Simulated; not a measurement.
# Ni3Yb, a composed functional: a self-consistent calculation at fixed positions

Program: an electronic-structure code (development build), plane waves with its own PAW datasets. The cell is a known structure type with other elements put in, then strained and with its atoms displaced. It was generated, and needn't be a real material.

## Input

Lengths are in Å, energies in eV and positions fractional. Keys for the starting density, mixing and convergence are left out.

```yaml
crystal:
  lattice:
    - [3.877756, -0.046493, -0.11383]
    - [-0.046493, 3.663178, 0.083279]
    - [-0.11383, 0.083279, 3.785939]
  atoms:
    - { symbol: Ni, position: [0.930587, 0.49525, 0.502469] }
    - { symbol: Ni, position: [0.492912, 0.991263, 0.466094] }
    - { symbol: Ni, position: [0.470593, 0.444733, 0.963163] }
    - { symbol: Yb, position: [0.018128, 0.001524, 0.9707] }
kpoints:
  mp_grid: { grid: [5, 5, 5], shift: [0.5, 0.5, 0.0] }
magnetization:
  spin_polarized: false
scf:
  occupations: { method: fermi_dirac }
  lower_state_search: "off"
hamiltonian:
  pseudopotentials: { kind: paw }
  xc:
    exchange: { pbe: { weight: 1.0, kappa: 0.483, mu: 0.1623 } }
    correlation: lyp
basis:
  ecutwfc: 420
```

## Result

- Free energy: -31137.7131 eV per cell, -7784.4283 eV per atom (its zero depends on the PAW datasets)
- Energy extrapolated to zero smearing: -31137.5552 eV per cell
- Valence electrons: 78
- k-points at the start of the run: 63
- Spin: not polarised

Electrons near each atom are the smooth valence density's integral over a sphere (radii in Å: Ni 1.38, Yb 1.40). The spheres may overlap, only waves up to 11 Å⁻¹ are summed, and the values aren't ionic charges.

| Atom | Electrons |
|---|---|
| Ni 1 | 17.82 |
| Ni 2 | 17.78 |
| Ni 3 | 17.86 |
| Yb 4 | 22.56 |

Long-wave Fourier components of the smooth valence density, as its integral over the cell times exp(-iG·r), in electrons:

| h k l | d, Å | Re | Im |
|---|---|---|---|
| 1 0 0 | 3.872 | 2.35 | 0.80 |
| 0 0 1 | 3.778 | 3.17 | 3.91 |
| 0 1 0 | 3.660 | 4.31 | -4.87 |
| 1 0 -1 | 2.787 | 2.99 | -11.9 |
| 1 -1 0 | 2.690 | 3.22 | -8.64 |
| 0 1 1 | 2.688 | 4.75 | -7.64 |
| 1 1 0 | 2.630 | 1.88 | -2.35 |
| 1 0 1 | 2.628 | 4.06 | -6.03 |
| 0 1 -1 | 2.573 | 2.22 | -1.75 |
| 1 -1 -1 | 2.271 | 45.3 | -6.07 |
| 1 1 -1 | 2.167 | 43.8 | 3.35 |
| 1 1 1 | 2.150 | 41.2 | 16.7 |
| 1 -1 1 | 2.120 | 44.3 | 8.12 |
| 2 0 0 | 1.936 | 37.3 | 9.86 |

This state isn't known to be the ground state.
